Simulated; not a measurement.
# O2Bi2S, a composed functional: a self-consistent calculation at fixed positions

Program: an electronic-structure code (development build), plane waves with its own PAW datasets. The cell is a known structure type with other elements put in, then strained and with its atoms displaced. It was generated, and needn't be a real material.

## Input

Lengths are in Å, energies in eV and positions fractional. Keys for the starting density, mixing and convergence are left out.

```yaml
crystal:
  lattice:
    - [1.944229, 3.485501, 0.112026]
    - [-1.865101, 3.439816, 0.024732]
    - [0.150671, 0.136281, 6.697544]
  atoms:
    - { symbol: O, position: [0.675303, 0.641486, 0.637175] }
    - { symbol: O, position: [0.317996, 0.337681, 0.365964] }
    - { symbol: Bi, position: [0.68329, 0.666463, 0.281262] }
    - { symbol: Bi, position: [0.347657, 0.333899, 0.720936] }
    - { symbol: S, position: [0.999755, 0.994575, 0.989348] }
kpoints:
  mp_grid: { grid: [5, 5, 3], shift: [0.0, 0.0, 0.5] }
magnetization:
  spin_polarized: false
scf:
  occupations: { method: fermi_dirac }
  lower_state_search: "off"
hamiltonian:
  pseudopotentials: { kind: paw }
  xc: { exchange: r2scan, correlation: pbe }
basis:
  ecutwfc: 500
```

## Result

- Free energy: -26861.3817 eV per cell, -5372.2763 eV per atom (its zero depends on the PAW datasets)
- Energy extrapolated to zero smearing: -26861.3817 eV per cell
- Valence electrons: 48
- k-points at the start of the run: 38
- Spin: not polarised

Electrons near each atom are the smooth valence density's integral over a sphere (radii in Å: O 0.95, Bi 1.40, S 1.32). The spheres may overlap, only waves up to 11 Å⁻¹ are summed, and the values aren't ionic charges.

| Atom | Electrons |
|---|---|
| O 1 | 5.71 |
| O 2 | 5.71 |
| Bi 3 | 12.61 |
| Bi 4 | 12.62 |
| S 5 | 5.39 |

Long-wave Fourier components of the smooth valence density, as the integral over the cell of the density times exp(-iG·r), in electrons:

| h k l | d, Å | Re | Im |
|---|---|---|---|
| 0 0 1 | 6.689 | -7.09 | 0.47 |
| 1 1 0 | 3.460 | -10.5 | 0.56 |
| 1 0 0 | 3.366 | -9.69 | 0.73 |
| 0 0 2 | 3.344 | -14.3 | 0.64 |
| 0 1 0 | 3.304 | -11.1 | -0.26 |
| 1 1 1 | 3.124 | -0.23 | 2.28 |
| 1 0 1 | 3.080 | 14.4 | -1.39 |
| 1 1 -1 | 3.025 | 14.5 | -1.68 |
| 0 1 -1 | 2.986 | -0.11 | 0.52 |
| 0 1 1 | 2.939 | 15.0 | 0.06 |
| 1 0 -1 | 2.938 | -0.40 | 1.15 |
| 1 1 2 | 2.453 | 5.10 | -1.20 |
| 1 0 2 | 2.445 | 10.7 | 0.05 |
| 0 1 -2 | 2.374 | 5.33 | -0.49 |

This state isn't known to be the ground state.
